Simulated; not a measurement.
# Rh4S12Bi2Cu2, PBE: a self-consistent calculation at fixed positions

Program: an electronic-structure code (development build), plane waves with its own PAW datasets. The cell is a stack of two films. It was generated, and needn't be a real material.

## Input

Lengths are in Å, energies in eV and positions fractional. Keys for the starting density, mixing and convergence are left out.

```yaml
crystal:
  lattice:
    - [5.552014, 0.083907, -0.037635]
    - [0.083907, 5.860877, -0.069798]
    - [-0.080128, -0.148608, 12.189725]
  atoms:
    - { symbol: Rh, position: [0.928716, 0.222723, 0.115155] }
    - { symbol: Rh, position: [0.441043, 0.722151, 0.115054] }
    - { symbol: Rh, position: [0.945072, 0.719219, 0.344444] }
    - { symbol: Rh, position: [0.436494, 0.215843, 0.344108] }
    - { symbol: S, position: [0.320875, 0.596166, 0.286797] }
    - { symbol: S, position: [0.833932, 0.331888, 0.40017] }
    - { symbol: S, position: [0.552532, 0.095546, 0.166387] }
    - { symbol: S, position: [0.060095, 0.839176, 0.062844] }
    - { symbol: S, position: [0.545035, 0.829268, 0.399031] }
    - { symbol: S, position: [0.053153, 0.098472, 0.286924] }
    - { symbol: S, position: [0.325853, 0.335382, 0.063912] }
    - { symbol: S, position: [0.81781, 0.595216, 0.165803] }
    - { symbol: S, position: [0.586194, 0.94715, 0.794524] }
    - { symbol: S, position: [0.613359, 0.46901, 0.556693] }
    - { symbol: S, position: [0.095488, 0.480088, 0.798362] }
    - { symbol: S, position: [0.078775, 0.975892, 0.556878] }
    - { symbol: Bi, position: [0.843544, 0.220694, 0.916843] }
    - { symbol: Bi, position: [0.334987, 0.216138, 0.676652] }
    - { symbol: Cu, position: [0.336031, 0.719114, 0.913593] }
    - { symbol: Cu, position: [0.846725, 0.719908, 0.675913] }
kpoints:
  mp_grid: { grid: [3, 3, 2], shift: [0.5, 0.0, 0.5] }
magnetization:
  spin_polarized: false
scf:
  occupations: { method: fermi_dirac }
  lower_state_search: "off"
hamiltonian:
  pseudopotentials: { kind: paw }
  xc: pbe
basis:
  ecutwfc: 420
```

## Result

- Free energy: -74480.5876 eV per cell, -3724.0294 eV per atom (its zero depends on the PAW datasets)
- Energy extrapolated to zero smearing: -74480.3905 eV per cell
- Valence electrons: 208
- k-points at the start of the run: 9
- Spin: not polarised

Electrons near each atom are the smooth valence density's integral over a sphere (radii in Å: Rh 1.40, S 1.32, Bi 1.40, Cu 1.40). The spheres may overlap, only waves up to 11 Å⁻¹ are summed, and the values aren't ionic charges.

| Atom | Electrons |
|---|---|
| Rh 1 | 16.73 |
| Rh 2 | 16.62 |
| Rh 3 | 16.34 |
| Rh 4 | 16.36 |
| S 5 | 5.50 |
| S 6 | 5.34 |
| S 7 | 5.50 |
| S 8 | 5.42 |
| S 9 | 5.28 |
| S 10 | 5.53 |
| S 11 | 5.35 |
| S 12 | 5.51 |
| S 13 | 5.36 |
| S 14 | 5.24 |
| S 15 | 5.42 |
| S 16 | 5.22 |
| Bi 17 | 12.88 |
| Bi 18 | 12.86 |
| Cu 19 | 18.41 |
| Cu 20 | 18.33 |

Long-wave Fourier components of the smooth valence density, as its integral over the cell times exp(-iG·r), in electrons:

| h k l | d, Å | Re | Im |
|---|---|---|---|
| 0 0 1 | 12.186 | 16.8 | -20.0 |
| 0 0 2 | 6.093 | -15.4 | -2.56 |
| 0 1 0 | 5.858 | -1.73 | 11.2 |
| 1 0 0 | 5.550 | 1.83 | -0.56 |
| 0 1 -1 | 5.329 | 7.76 | 3.93 |
| 0 1 1 | 5.231 | -9.68 | 0.65 |
| 1 0 -1 | 5.075 | -2.26 | -13.5 |
| 1 0 1 | 5.027 | -3.65 | -8.56 |
| 0 1 -2 | 4.274 | 1.22 | -1.36 |
| 0 1 2 | 4.173 | -1.18 | -2.31 |
| 1 0 -2 | 4.130 | -12.4 | 1.71 |
| 1 1 0 | 4.089 | 0.55 | -1.07 |
| 1 0 2 | 4.077 | 6.48 | -9.87 |
| 0 0 3 | 4.062 | 28.9 | -11.5 |

This state isn't known to be the ground state.
